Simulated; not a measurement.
# LaAs, a composed functional: a self-consistent calculation at fixed positions

Program: an electronic-structure code (development build), plane waves with its own PAW datasets. The cell is a crystal's, with a point defect. It was generated, and needn't be a real material.

## Input

Lengths are in Å, energies in eV and positions fractional. Keys for the starting density, mixing and convergence are left out.

```yaml
crystal:
  lattice:
    - [3.471485, 0.022319, 0.008672]
    - [0.022319, 3.487847, -0.006179]
    - [0.009122, -0.0065, 3.696485]
  atoms:
    - { symbol: La, position: [0.510975, 0.470335, 0.566741] }
    - { symbol: As, position: [0.01518, 0.018211, 0.004424] }
kpoints:
  mp_grid: { grid: [3, 3, 3], shift: [0, 0, 0] }
magnetization:
  spin_polarized: false
scf:
  occupations: { method: methfessel_paxton, width: 0.0414 }
hamiltonian:
  pseudopotentials: { kind: paw }
  xc: { preset: r2scan0, exx: 0.39 }
basis:
  ecutwfc: 500
```

## Result

The hybrid ran on the mesh above. Its free energy and density were then corrected to a 5×5×5 mesh, by adding the change that an r2SCAN run showed between the two meshes.

- Free energy: -11130.3138 eV per cell, -5565.1569 eV per atom (its zero depends on the PAW datasets)
- Valence electrons: 26
- k-points at the start of the run: 14
- Spin: not polarised

Electrons near each atom are the smooth valence density's integral over a sphere (radii in Å: La 1.40, As 1.40). The spheres may overlap, only waves up to 11 Å⁻¹ are summed, and the values aren't ionic charges.

| Atom | Electrons |
|---|---|
| La 1 | 8.29 |
| As 2 | 14.42 |

Long-wave Fourier components of the smooth valence density, as its integral over the cell times exp(-iG·r), in electrons:

| h k l | d, Å | Re | Im |
|---|---|---|---|
| 0 0 1 | 3.696 | 6.63 | 1.92 |
| 0 1 0 | 3.488 | 6.22 | -2.24 |
| 1 0 0 | 3.471 | 6.18 | -0.72 |
| 0 1 -1 | 2.541 | 11.3 | 0.83 |
| 1 0 1 | 2.537 | 11.4 | -2.41 |
| 0 1 1 | 2.532 | 11.6 | -1.92 |
| 1 0 -1 | 2.524 | 11.5 | 0.35 |
| 1 1 0 | 2.476 | 11.2 | -1.52 |
| 1 -1 0 | 2.445 | 11.2 | -0.48 |
| 1 1 1 | 2.058 | 5.51 | -1.24 |
| 1 1 -1 | 2.056 | 5.69 | -2.15 |
| 1 -1 1 | 2.045 | 5.92 | 0.95 |
| 1 -1 -1 | 2.033 | 5.61 | 0.09 |
| 0 0 2 | 1.848 | 7.06 | -1.00 |

This state isn't known to be the ground state.
